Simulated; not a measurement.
# K4SePt2, r2SCAN: a self-consistent calculation at fixed positions

Program: an electronic-structure code (development build), plane waves with its own PAW datasets. The cell is a known structure type with other elements put in, at an estimated volume. It was generated, and needn't be a real material.

## Input

Lengths are in Å, energies in eV and positions fractional. Keys for the starting density, mixing and convergence are left out.

```yaml
crystal:
  lattice:
    - [5.659575, 0.0, 0.0]
    - [-2.829788, 4.901337, 0.0]
    - [-2.829788, 1.633779, 9.022253]
  atoms:
    - { symbol: K, position: [0.20859, 0.79141, 0.62577] }
    - { symbol: K, position: [0.79141, 0.20859, 0.37423] }
    - { symbol: K, position: [0.39171, 0.60829, 0.17513] }
    - { symbol: K, position: [0.60829, 0.39171, 0.82487] }
    - { symbol: Se, position: [0.0, 0.0, 0.0] }
    - { symbol: Pt, position: [0.0892, 0.9108, 0.2676] }
    - { symbol: Pt, position: [0.9108, 0.0892, 0.7324] }
kpoints:
  mp_grid: { grid: [4, 4, 2], shift: [0.0, 0.0, 0.0] }
magnetization:
  spin_polarized: false
scf:
  occupations: { method: fermi_dirac }
  lower_state_search: "off"
hamiltonian:
  pseudopotentials: { kind: paw }
  xc: r2scan
basis:
  ecutwfc: 500
```

## Result

- Free energy: -36723.8668 eV per cell, -5246.2667 eV per atom (its zero depends on the PAW datasets)
- Energy extrapolated to zero smearing: -36723.8542 eV per cell
- Valence electrons: 88
- k-points at the start of the run: 14
- Spin: not polarised

Electrons near each atom are the smooth valence density's integral over a sphere (radii in Å: K 1.40, Se 1.40, Pt 1.40). The spheres may overlap, only waves up to 11 Å⁻¹ are summed, and the values aren't ionic charges.

| Atom | Electrons |
|---|---|
| K 1 | 7.84 |
| K 2 | 7.84 |
| K 3 | 7.83 |
| K 4 | 7.83 |
| Se 5 | 15.13 |
| Pt 6 | 16.97 |
| Pt 7 | 16.97 |

Long-wave Fourier components of the smooth valence density, as its integral over the cell times exp(-iG·r), in electrons:

| h k l | d, Å | Re | Im |
|---|---|---|---|
| 0 0 1 | 9.022 | 7.39 | 0.00 |
| 1 0 0 | 4.823 | 31.8 | 0.00 |
| 1 -1 -1 | 4.823 | 31.8 | 0.00 |
| 0 1 0 | 4.823 | 31.8 | 0.00 |
| 1 0 -1 | 4.608 | 17.3 | 0.00 |
| 1 -1 0 | 4.608 | 17.3 | 0.00 |
| 0 1 1 | 4.608 | 17.3 | 0.00 |
| 0 0 2 | 4.511 | -22.8 | 0.00 |
| 1 -1 -2 | 3.969 | -9.31 | 0.00 |
| 0 1 -1 | 3.969 | -9.31 | 0.00 |
| 1 0 1 | 3.969 | -9.31 | 0.00 |
| 0 1 2 | 3.633 | 10.6 | 0.00 |
| 1 0 -2 | 3.633 | 10.6 | 0.00 |
| 1 -1 1 | 3.633 | 10.6 | 0.00 |

This state isn't known to be the ground state.
